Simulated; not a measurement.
# RbHgN3O6, r2SCAN: a self-consistent calculation at fixed positions

Program: an electronic-structure code (development build), plane waves with its own PAW datasets. The cell is a slab in vacuum. It was generated, and needn't be a real material.

## Input

Lengths are in Å, energies in eV and positions fractional. Keys for the starting density, mixing and convergence are left out.

```yaml
crystal:
  lattice:
    - [5.398913, 0.0, 0.0]
    - [0.096815, -5.302148, 0.0]
    - [0.0, 0.0, 21.22294734]
  atoms:
    - { symbol: Rb, position: [0.009471, 0.019291, 0.40672297] }
    - { symbol: Hg, position: [0.520364, 0.547732, 0.52927418] }
    - { symbol: "N", position: [0.526006, 0.031922, 0.53638177] }
    - { symbol: "N", position: [0.003017, 0.514583, 0.53505346] }
    - { symbol: "N", position: [0.485743, 0.527982, 0.40785165] }
    - { symbol: O, position: [0.255116, 0.052819, 0.52886647] }
    - { symbol: O, position: [0.780115, 0.030265, 0.53622974] }
    - { symbol: O, position: [0.015933, 0.516683, 0.47010083] }
    - { symbol: O, position: [0.008284, 0.582475, 0.59949013] }
    - { symbol: O, position: [0.503805, 0.23391, 0.40050988] }
    - { symbol: O, position: [0.498119, 0.781967, 0.40704084] }
kpoints:
  mp_grid: { grid: [4, 4, 1], shift: [0.0, 0.5, 0.0] }
magnetization:
  spin_polarized: false
scf:
  occupations: { method: fermi_dirac }
  lower_state_search: "off"
hamiltonian:
  pseudopotentials: { kind: paw }
  xc: r2scan
efield:
  axis: 3
  dipole_correction: true
  amplitude: -0.095
basis:
  ecutwfc: 500
```

## Result

- Free energy: -21646.5237 eV per cell, -1967.8658 eV per atom (its zero depends on the PAW datasets)
- Energy extrapolated to zero smearing: -21646.3262 eV per cell
- Valence electrons: 80
- k-points at the start of the run: 8
- Spin: not polarised

Electrons near each atom are the smooth valence density's integral over a sphere (radii in Å: Rb 1.40, Hg 1.40, N 1.02, O 0.95). The spheres may overlap, only waves up to 11 Å⁻¹ are summed, and the values aren't ionic charges.

| Atom | Electrons |
|---|---|
| Rb 1 | 7.46 |
| Hg 2 | 18.47 |
| N 3 | 5.00 |
| N 4 | 5.07 |
| N 5 | 4.95 |
| O 6 | 5.46 |
| O 7 | 5.59 |
| O 8 | 5.62 |
| O 9 | 5.50 |
| O 10 | 5.41 |
| O 11 | 5.67 |

Long-wave Fourier components of the smooth valence density, as the integral over the cell of the density times exp(-iG·r), in electrons:

| h k l | d, Å | Re | Im |
|---|---|---|---|
| 0 0 1 | 21.223 | -72.8 | -3.65 |
| 0 0 2 | 10.611 | 53.8 | 3.85 |
| 0 0 3 | 7.074 | -30.0 | 1.07 |
| 1 0 0 | 5.398 | -13.6 | 1.07 |
| 0 0 4 | 5.306 | 9.01 | -10.1 |
| 0 1 0 | 5.302 | -11.7 | 4.67 |
| 1 0 1 | 5.231 | 11.8 | 3.06 |
| 1 0 -1 | 5.231 | 13.9 | -5.34 |
| 0 1 1 | 5.144 | 9.30 | -9.08 |
| 0 1 -1 | 5.144 | 13.4 | 0.51 |
| 1 0 2 | 4.811 | -8.64 | -4.25 |
| 1 0 -2 | 4.811 | -12.6 | 6.84 |
| 0 1 2 | 4.743 | -7.13 | 10.7 |
| 0 1 -2 | 4.743 | -13.3 | -4.26 |

This state isn't known to be the ground state.
